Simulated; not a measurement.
# Pt10Ce2, r2SCAN: a self-consistent calculation at fixed positions

Program: an electronic-structure code (development build), plane waves with its own PAW datasets. The cell matches entry 1523961 of the Crystallography Open Database, at 1.001 times its volume per atom.

## Input

Lengths are in Å, energies in eV and positions fractional. Keys for the starting density, mixing and convergence are left out.

```yaml
crystal:
  lattice:
    - [5.366718, 0.0, 0.0]
    - [-2.683359, 4.64771784, 0.0]
    - [0.0, 0.0, 8.76080453]
  atoms:
    - { symbol: Pt, position: [0.5, 0.0, 0.25] }
    - { symbol: Pt, position: [0.5, 0.0, 0.75] }
    - { symbol: Pt, position: [0.5, 0.5, 0.25] }
    - { symbol: Pt, position: [0.5, 0.5, 0.75] }
    - { symbol: Pt, position: [0.0, 0.5, 0.25] }
    - { symbol: Pt, position: [0.0, 0.5, 0.75] }
    - { symbol: Ce, position: [0.0, 0.0, 0.0], spin: 1.0 }
    - { symbol: Ce, position: [0.0, 0.0, 0.5], spin: 1.0 }
    - { symbol: Pt, position: [0.3333, 0.6667, 0.0] }
    - { symbol: Pt, position: [0.3333, 0.6667, 0.5] }
    - { symbol: Pt, position: [0.6666, 0.3333, 0.0] }
    - { symbol: Pt, position: [0.6666, 0.3333, 0.5] }
kpoints:
  mp_grid: { grid: [4, 4, 2], shift: [0.0, 0.0, 0.0] }
magnetization:
  spin_polarized: true
scf:
  occupations: { method: fermi_dirac, width: 0.0468 }
hamiltonian:
  pseudopotentials: { kind: paw }
  xc: r2scan
basis:
  ecutwfc: 500
```

## Result

- Free energy: -138556.8328 eV per cell, -11546.4027 eV per atom (its zero depends on the PAW datasets)
- Energy extrapolated to zero smearing: -138556.7886 eV per cell
- Valence electrons: 204
- k-points at the start of the run: 20 (the crystal's symmetry wasn't imposed)
- Spin: collinear

Electrons near each atom are the smooth valence density's integral over a sphere (radii in Å: Pt 1.40, Ce 1.40). The spheres may overlap, only waves up to 11 Å⁻¹ are summed, and the values aren't ionic charges. The spin moments are the program's own, from other spheres that don't overlap.

| Atom | Electrons | Spin moment, μB |
|---|---|---|
| Pt 1 | 17.19 | -0.03 |
| Pt 2 | 17.19 | -0.03 |
| Pt 3 | 17.19 | -0.03 |
| Pt 4 | 17.19 | -0.03 |
| Pt 5 | 17.19 | -0.03 |
| Pt 6 | 17.19 | -0.03 |
| Ce 7 | 9.23 | 0.85 |
| Ce 8 | 9.23 | 0.85 |
| Pt 9 | 17.18 | -0.04 |
| Pt 10 | 17.18 | -0.04 |
| Pt 11 | 17.18 | -0.04 |
| Pt 12 | 17.18 | -0.04 |

Long-wave Fourier components of the smooth valence density, as its integral over the cell times exp(-iG·r), in electrons:

| h k l | d, Å | Re | Im |
|---|---|---|---|
| 0 1 0 | 4.648 | -42.4 | 0.00 |
| 1 0 0 | 4.648 | -42.4 | -0.01 |
| 1 -1 0 | 4.648 | -42.4 | -0.01 |
| 0 0 2 | 4.380 | -13.3 | 0.00 |
| 0 1 2 | 3.188 | 9.96 | 0.00 |
| 0 1 -2 | 3.188 | 9.96 | 0.00 |
| 1 0 2 | 3.188 | 9.95 | -0.01 |
| 1 0 -2 | 3.188 | 9.95 | -0.01 |
| 1 -1 2 | 3.188 | 9.95 | -0.01 |
| 1 -1 -2 | 3.188 | 9.95 | -0.01 |
| 1 1 0 | 2.683 | 26.3 | 0.01 |
| 1 -2 0 | 2.683 | 26.3 | 0.01 |
| 2 -1 0 | 2.683 | 26.3 | 0.02 |
| 0 2 0 | 2.324 | 37.3 | 0.00 |

This state isn't known to be the ground state. An open f shell has many self-consistent states, and a run often ends in a higher one.
